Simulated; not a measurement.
# Ca2Cl2F2, PBE: a self-consistent calculation at fixed positions

Program: an electronic-structure code (development build), plane waves with its own PAW datasets. The cell matches entry 9011173 of the Crystallography Open Database, at 1.016 times its volume per atom.

## Input

Lengths are in Å, energies in eV and positions fractional. Keys for the starting density, mixing and convergence are left out.

```yaml
crystal:
  lattice:
    - [3.914693, 0.0, 0.0]
    - [0.0, 3.914693, 0.0]
    - [0.0, 0.0, 6.854231]
  atoms:
    - { symbol: Ca, position: [0.25, 0.25, 0.1962] }
    - { symbol: Ca, position: [0.75, 0.75, 0.8038] }
    - { symbol: Cl, position: [0.25, 0.25, 0.6432] }
    - { symbol: Cl, position: [0.75, 0.75, 0.3568] }
    - { symbol: F, position: [0.75, 0.25, 0.0] }
    - { symbol: F, position: [0.25, 0.75, 0.0] }
kpoints:
  mp_grid: { grid: [5, 5, 3], shift: [0.0, 0.0, 0.5] }
magnetization:
  spin_polarized: false
scf:
  occupations: { method: fermi_dirac }
  lower_state_search: "off"
hamiltonian:
  pseudopotentials: { kind: paw }
  xc: pbe
basis:
  ecutwfc: 420
```

## Result

- Free energy: -7422.8504 eV per cell, -1237.1417 eV per atom (its zero depends on the PAW datasets)
- Energy extrapolated to zero smearing: -7422.8504 eV per cell
- Valence electrons: 48
- k-points at the start of the run: 12
- Spin: not polarised

Electrons near each atom are the smooth valence density's integral over a sphere (radii in Å: Ca 1.40, Cl 1.28, F 0.96). The spheres may overlap, only waves up to 11 Å⁻¹ are summed, and the values aren't ionic charges.

| Atom | Electrons |
|---|---|
| Ca 1 | 8.40 |
| Ca 2 | 8.40 |
| Cl 3 | 6.26 |
| Cl 4 | 6.26 |
| F 5 | 6.73 |
| F 6 | 6.73 |

Long-wave Fourier components of the smooth valence density, as its integral over the cell times exp(-iG·r), in electrons:

| h k l | d, Å | Re | Im |
|---|---|---|---|
| 0 0 1 | 6.854 | 11.4 | 0.00 |
| 0 0 2 | 3.427 | 0.21 | 0.00 |
| 0 1 1 | 3.399 | -5.07 | 0.00 |
| 0 1 -1 | 3.399 | 5.07 | 0.00 |
| 1 0 1 | 3.399 | -5.07 | 0.00 |
| 1 0 -1 | 3.399 | 5.07 | 0.00 |
| 1 1 0 | 2.768 | -6.17 | 0.00 |
| 1 -1 0 | 2.768 | 6.17 | 0.00 |
| 0 1 2 | 2.579 | -11.5 | 0.00 |
| 0 1 -2 | 2.579 | 11.5 | 0.00 |
| 1 0 2 | 2.579 | -11.5 | 0.00 |
| 1 0 -2 | 2.579 | 11.5 | 0.00 |
| 1 1 1 | 2.567 | 10.2 | 0.00 |
| 1 1 -1 | 2.567 | 10.2 | 0.00 |

This state isn't known to be the ground state.
